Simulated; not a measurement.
# Te2SbAg, a composed functional: a self-consistent calculation at fixed positions

Program: an electronic-structure code (development build), plane waves with its own PAW datasets. The cell is a known structure type with other elements put in, at an estimated volume, with no exact symmetry. It was generated, and needn't be a real material.

## Input

Lengths are in Å, energies in eV and positions fractional. Keys for the starting density, mixing and convergence are left out.

```yaml
crystal:
  lattice:
    - [2.08316181, 3.55110336, -0.04472463]
    - [-2.10966666, 3.56640662, -0.05055468]
    - [0.01906902, -2.46906446, 7.35363746]
  atoms:
    - { symbol: Te, position: [0.214923, 0.281236, 0.733828] }
    - { symbol: Te, position: [0.745369, 0.755257, 0.267396] }
    - { symbol: Sb, position: [0.499272, 0.493592, 0.494367] }
    - { symbol: Ag, position: [0.010392, 0.99547, 0.02743] }
kpoints:
  mp_grid: { grid: [5, 5, 3], shift: [0.5, 0.0, 0.5] }
magnetization:
  spin_polarized: false
scf:
  occupations: { method: fermi_dirac }
  lower_state_search: "off"
hamiltonian:
  pseudopotentials: { kind: paw }
  xc: { exchange: rpw86, correlation: pbe }
basis:
  ecutwfc: 420
```

## Result

- Free energy: -28234.1200 eV per cell, -7058.5300 eV per atom (its zero depends on the PAW datasets)
- Energy extrapolated to zero smearing: -28234.1039 eV per cell
- Valence electrons: 66
- k-points at the start of the run: 38
- Spin: not polarised

Electrons near each atom are the smooth valence density's integral over a sphere (radii in Å: Te 1.40, Sb 1.40, Ag 1.40). The spheres may overlap, only waves up to 11 Å⁻¹ are summed, and the values aren't ionic charges.

| Atom | Electrons |
|---|---|
| Te 1 | 14.12 |
| Te 2 | 14.18 |
| Sb 3 | 13.10 |
| Ag 4 | 17.93 |

Long-wave Fourier components of the smooth valence density, as the integral over the cell of the density times exp(-iG·r), in electrons:

| h k l | d, Å | Re | Im |
|---|---|---|---|
| 0 0 1 | 7.320 | 0.92 | -3.46 |
| 0 0 2 | 3.660 | 2.21 | -3.96 |
| 0 1 0 | 3.567 | 2.32 | 0.23 |
| 1 0 0 | 3.547 | 6.05 | -0.74 |
| 1 1 -1 | 3.527 | 5.85 | 1.82 |
| 0 1 -1 | 3.458 | 2.87 | 5.10 |
| 1 0 -1 | 3.433 | 2.73 | -1.50 |
| 1 1 0 | 3.358 | 2.65 | -0.29 |
| 1 1 -2 | 3.022 | 39.5 | 3.96 |
| 0 1 1 | 3.003 | 40.0 | -3.37 |
| 1 0 1 | 2.996 | 39.4 | -0.41 |
| 0 1 -2 | 2.817 | 7.94 | 4.12 |
| 1 0 -2 | 2.800 | 5.24 | 4.13 |
| 1 1 1 | 2.729 | 5.44 | -3.09 |

This state isn't known to be the ground state.
